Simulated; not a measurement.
# NdSe, PBE0: a self-consistent calculation at fixed positions

Program: an electronic-structure code (development build), plane waves with its own PAW datasets. The cell is a known structure type with other elements put in, at an estimated volume. It was generated, and needn't be a real material.

## Input

Lengths are in Å, energies in eV and positions fractional. Keys for the starting density, mixing and convergence are left out.

```yaml
crystal:
  lattice:
    - [0.0, 3.097174, 3.097174]
    - [3.097174, 0.0, 3.097174]
    - [3.097174, 3.097174, 0.0]
  atoms:
    - { symbol: Nd, position: [0.0, 0.0, 0.0] }
    - { symbol: Se, position: [0.5, 0.5, 0.5] }
kpoints:
  mp_grid: { grid: [3, 3, 3], shift: [0, 0, 0] }
magnetization:
  spin_polarized: false
scf:
  occupations: { method: gaussian, width: 0.0418 }
hamiltonian:
  pseudopotentials: { kind: paw }
  xc: pbe0
basis:
  ecutwfc: 420
```

## Result

The hybrid ran on the mesh above. Its free energy and density were then corrected to a 5×5×5 mesh, by adding the change that a PBE run showed between the two meshes.

- Free energy: -12803.5866 eV per cell, -6401.7933 eV per atom (its zero depends on the PAW datasets)
- Valence electrons: 30
- Spin: not polarised

Electrons near each atom are the smooth valence density's integral over a sphere (radii in Å: Nd 1.40, Se 1.40). The spheres may overlap, only waves up to 11 Å⁻¹ are summed, and the values aren't ionic charges.

| Atom | Electrons |
|---|---|
| Nd 1 | 11.50 |
| Se 2 | 15.13 |

Long-wave Fourier components of the smooth valence density, as its integral over the cell times exp(-iG·r), in electrons:

| h k l | d, Å | Re | Im |
|---|---|---|---|
| 0 0 1 | 3.576 | -4.16 | 0.00 |
| 0 1 0 | 3.576 | -4.17 | 0.00 |
| 1 0 0 | 3.576 | -4.16 | 0.00 |
| 1 1 1 | 3.576 | -4.16 | 0.00 |
| 0 1 1 | 3.097 | 18.0 | 0.00 |
| 1 0 1 | 3.097 | 18.0 | 0.00 |
| 1 1 0 | 3.097 | 18.0 | 0.00 |
| 1 2 1 | 2.190 | 12.5 | 0.00 |
| 2 1 1 | 2.190 | 12.5 | 0.00 |
| 0 1 -1 | 2.190 | 12.5 | 0.00 |
| 1 0 -1 | 2.190 | 12.5 | 0.00 |
| 1 1 2 | 2.190 | 12.5 | 0.00 |
| 1 -1 0 | 2.190 | 12.5 | 0.00 |
| 0 1 2 | 1.868 | -4.37 | 0.00 |

A later search on this cell and these settings reached a lower state, so the state above isn't the ground state.
